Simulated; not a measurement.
# Eu2Au2Bi2, r2SCAN: a self-consistent calculation at fixed positions

Program: an electronic-structure code (development build), plane waves with its own PAW datasets. The cell is a known structure type with other elements put in, at an estimated volume. It was generated, and needn't be a real material.

## Input

Lengths are in Å, energies in eV and positions fractional. Keys for the starting density, mixing and convergence are left out.

```yaml
crystal:
  lattice:
    - [-2.479399, 3.972104, 4.246934]
    - [4.958798, 0.0, 0.0]
    - [2.479399, 3.972104, -4.246934]
  atoms:
    - { symbol: Eu, position: [0.2064, 0.7064, 0.7936] }
    - { symbol: Eu, position: [0.62735, 0.62735, 0.37265] }
    - { symbol: Au, position: [0.21675, 0.00243, 0.21189] }
    - { symbol: Au, position: [0.78811, 0.00243, 0.78325] }
    - { symbol: Bi, position: [0.64588, 0.33353, 0.97882] }
    - { symbol: Bi, position: [0.02118, 0.33353, 0.35412] }
kpoints:
  mp_grid: { grid: [3, 4, 3], shift: [0.5, 0.5, 0.5] }
magnetization:
  spin_polarized: false
scf:
  occupations: { method: gaussian, width: 0.0364 }
  lower_state_search: standard
hamiltonian:
  pseudopotentials: { kind: paw }
  xc: r2scan
basis:
  ecutwfc: 500
```

## Result

- Free energy: -68697.7853 eV per cell, -11449.6309 eV per atom (its zero depends on the PAW datasets)
- Energy extrapolated to zero smearing: -68697.7779 eV per cell
- Valence electrons: 102
- k-points at the start of the run: 18 (the crystal's symmetry wasn't imposed)
- Spin: not polarised

Electrons near each atom are the smooth valence density's integral over a sphere (radii in Å: Eu 1.40, Au 1.40, Bi 1.40). The spheres may overlap, only waves up to 11 Å⁻¹ are summed, and the values aren't ionic charges.

| Atom | Electrons |
|---|---|
| Eu 1 | 14.64 |
| Eu 2 | 14.69 |
| Au 3 | 17.84 |
| Au 4 | 17.84 |
| Bi 5 | 12.97 |
| Bi 6 | 12.97 |

Long-wave Fourier components of the smooth valence density, as its integral over the cell times exp(-iG·r), in electrons:

| h k l | d, Å | Re | Im |
|---|---|---|---|
| 0 0 1 | 5.802 | 6.09 | -4.58 |
| 1 0 0 | 5.802 | 6.09 | 4.58 |
| 0 1 0 | 4.282 | 7.19 | 1.70 |
| 1 -1 -1 | 4.282 | 7.19 | 1.70 |
| 1 0 -1 | 4.247 | 8.25 | -1.14 |
| 0 1 1 | 4.207 | -1.43 | 0.01 |
| 1 -1 0 | 4.207 | -1.42 | 0.00 |
| 1 0 1 | 3.972 | -16.5 | 0.00 |
| 0 1 -1 | 2.989 | 16.1 | -9.93 |
| 1 1 0 | 2.989 | 16.1 | -9.93 |
| 1 -1 -2 | 2.989 | 16.1 | -9.93 |
| 2 -1 -1 | 2.989 | 16.1 | -9.93 |
| 0 1 2 | 2.912 | -24.2 | -25.4 |
| 1 1 1 | 2.912 | -24.2 | 25.4 |

This state isn't known to be the ground state.
